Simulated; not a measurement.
# ZrNi, r2SCAN: a self-consistent calculation at fixed positions

Program: an electronic-structure code (development build), plane waves with its own PAW datasets. The system is an isolated atom, molecule or cluster in a periodic box.

## Input

Lengths are in Å, energies in eV and positions fractional. Keys for the starting density, mixing and convergence are left out.

```yaml
crystal:
  lattice:
    - [12.490443, 0.0, 0.0]
    - [0.0, 11.112214, 0.0]
    - [0.0, 0.0, 9.084029]
  atoms:
    - { symbol: Zr, position: [0.660597428, 0.62151596, 0.555698394], spin: 2.0 }
    - { symbol: Ni, position: [0.339402572, 0.37848404, 0.444301606], spin: 2.0 }
kpoints:
  mp_grid: { grid: [1, 1, 1], shift: [0.0, 0.0, 0.0] }
magnetization:
  spin_polarized: true
scf:
  occupations: { method: fermi_dirac }
hamiltonian:
  pseudopotentials: { kind: paw }
  xc: r2scan
basis:
  ecutwfc: 500
```

## Result

- Free energy: -10030.3402 eV per cell, -5015.1701 eV per atom (its zero depends on the PAW datasets)
- Energy extrapolated to zero smearing: -10030.2617 eV per cell
- Valence electrons: 30
- k-points at the start of the run: 1
- Spin: collinear
- Total spin moment of the cell: about 5.4 μB

Electrons near each atom are the smooth valence density's integral over a sphere (radii in Å: Zr 1.40, Ni 1.38). The spheres may overlap, only waves up to 11 Å⁻¹ are summed, and the values aren't ionic charges. The spin moments are the program's own, from other spheres that don't overlap.

| Atom | Electrons | Spin moment, μB |
|---|---|---|
| Zr 1 | 9.92 | 3.22 |
| Ni 2 | 16.72 | 1.77 |

Long-wave Fourier components of the smooth valence density, as its integral over the cell times exp(-iG·r), in electrons:

| h k l | d, Å | Re | Im |
|---|---|---|---|
| 1 0 0 | 12.490 | -15.5 | -5.56 |
| 0 1 0 | 11.112 | -20.8 | -4.57 |
| 0 0 1 | 9.084 | -26.5 | -2.30 |
| 1 1 0 | 8.302 | -5.56 | 6.64 |
| 1 -1 0 | 8.302 | 27.0 | 1.63 |
| 1 0 1 | 7.347 | 5.75 | 6.67 |
| 1 0 -1 | 7.347 | 21.6 | 4.16 |
| 0 1 1 | 7.033 | 12.0 | 6.14 |
| 0 1 -1 | 7.033 | 24.8 | 2.74 |
| 2 0 0 | 6.245 | -11.4 | 6.26 |
| 1 1 1 | 6.128 | 13.8 | -5.96 |
| 1 1 -1 | 6.128 | -3.90 | -6.85 |
| 1 -1 1 | 6.128 | -21.8 | -3.89 |
| 1 -1 -1 | 6.128 | -26.2 | 0.73 |

This state isn't known to be the ground state.
